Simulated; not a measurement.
# Mg4Tl4, PBE: a self-consistent calculation at fixed positions

Program: an electronic-structure code (development build), plane waves with its own PAW datasets. The cell is strained, with displaced atoms. It was generated, and needn't be a real material.

## Input

Lengths are in Å, energies in eV and positions fractional. Keys for the starting density, mixing and convergence are left out.

```yaml
crystal:
  lattice:
    - [6.956891, -0.051355, 0.112088]
    - [-0.051355, 7.31346, -0.017186]
    - [0.056044, -0.008593, 3.569798]
  atoms:
    - { symbol: Mg, position: [0.990098, 0.997704, 0.102347] }
    - { symbol: Mg, position: [0.004988, 0.51753, 0.079109] }
    - { symbol: Mg, position: [0.497764, 0.991247, 0.106166] }
    - { symbol: Mg, position: [0.508971, 0.467337, 0.023658] }
    - { symbol: Tl, position: [0.296152, 0.35526, 0.516761] }
    - { symbol: Tl, position: [0.225864, 0.766083, 0.454617] }
    - { symbol: Tl, position: [0.742875, 0.248438, 0.456424] }
    - { symbol: Tl, position: [0.802192, 0.703802, 0.532216] }
kpoints:
  mp_grid: { grid: [3, 3, 5], shift: [0.5, 0.5, 0.5] }
magnetization:
  spin_polarized: false
scf:
  occupations: { method: cold, width: 0.0404 }
  lower_state_search: "off"
hamiltonian:
  pseudopotentials: { kind: paw }
  xc: pbe
basis:
  ecutwfc: 420
```

## Result

- Free energy: -53468.9803 eV per cell, -6683.6225 eV per atom (its zero depends on the PAW datasets)
- Energy extrapolated to zero smearing: -53468.9803 eV per cell
- Valence electrons: 92
- k-points at the start of the run: 23
- Spin: not polarised

Electrons near each atom are the smooth valence density's integral over a sphere (radii in Å: Mg 1.40, Tl 1.40). The spheres may overlap, only waves up to 11 Å⁻¹ are summed, and the values aren't ionic charges.

| Atom | Electrons |
|---|---|
| Mg 1 | 8.88 |
| Mg 2 | 9.13 |
| Mg 3 | 8.81 |
| Mg 4 | 9.24 |
| Tl 5 | 11.55 |
| Tl 6 | 11.48 |
| Tl 7 | 11.44 |
| Tl 8 | 11.48 |

Long-wave Fourier components of the smooth valence density, as its integral over the cell times exp(-iG·r), in electrons:

| h k l | d, Å | Re | Im |
|---|---|---|---|
| 0 1 0 | 7.313 | -8.89 | 1.65 |
| 1 0 0 | 6.954 | 1.62 | 0.66 |
| 1 -1 0 | 5.076 | -2.51 | -7.23 |
| 1 1 0 | 5.004 | 4.22 | 12.2 |
| 0 2 0 | 3.656 | 4.26 | 7.51 |
| 0 0 1 | 3.568 | -5.68 | -16.1 |
| 2 0 0 | 3.477 | 1.28 | 6.04 |
| 1 -2 0 | 3.256 | -14.2 | 4.43 |
| 1 2 0 | 3.217 | 10.5 | -12.1 |
| 1 0 1 | 3.216 | -2.24 | -1.68 |
| 0 1 -1 | 3.213 | 4.09 | 4.03 |
| 0 1 1 | 3.201 | 3.58 | -6.92 |
| 2 -1 0 | 3.158 | 4.46 | -1.10 |
| 1 0 -1 | 3.135 | -1.08 | 2.77 |

This state isn't known to be the ground state.
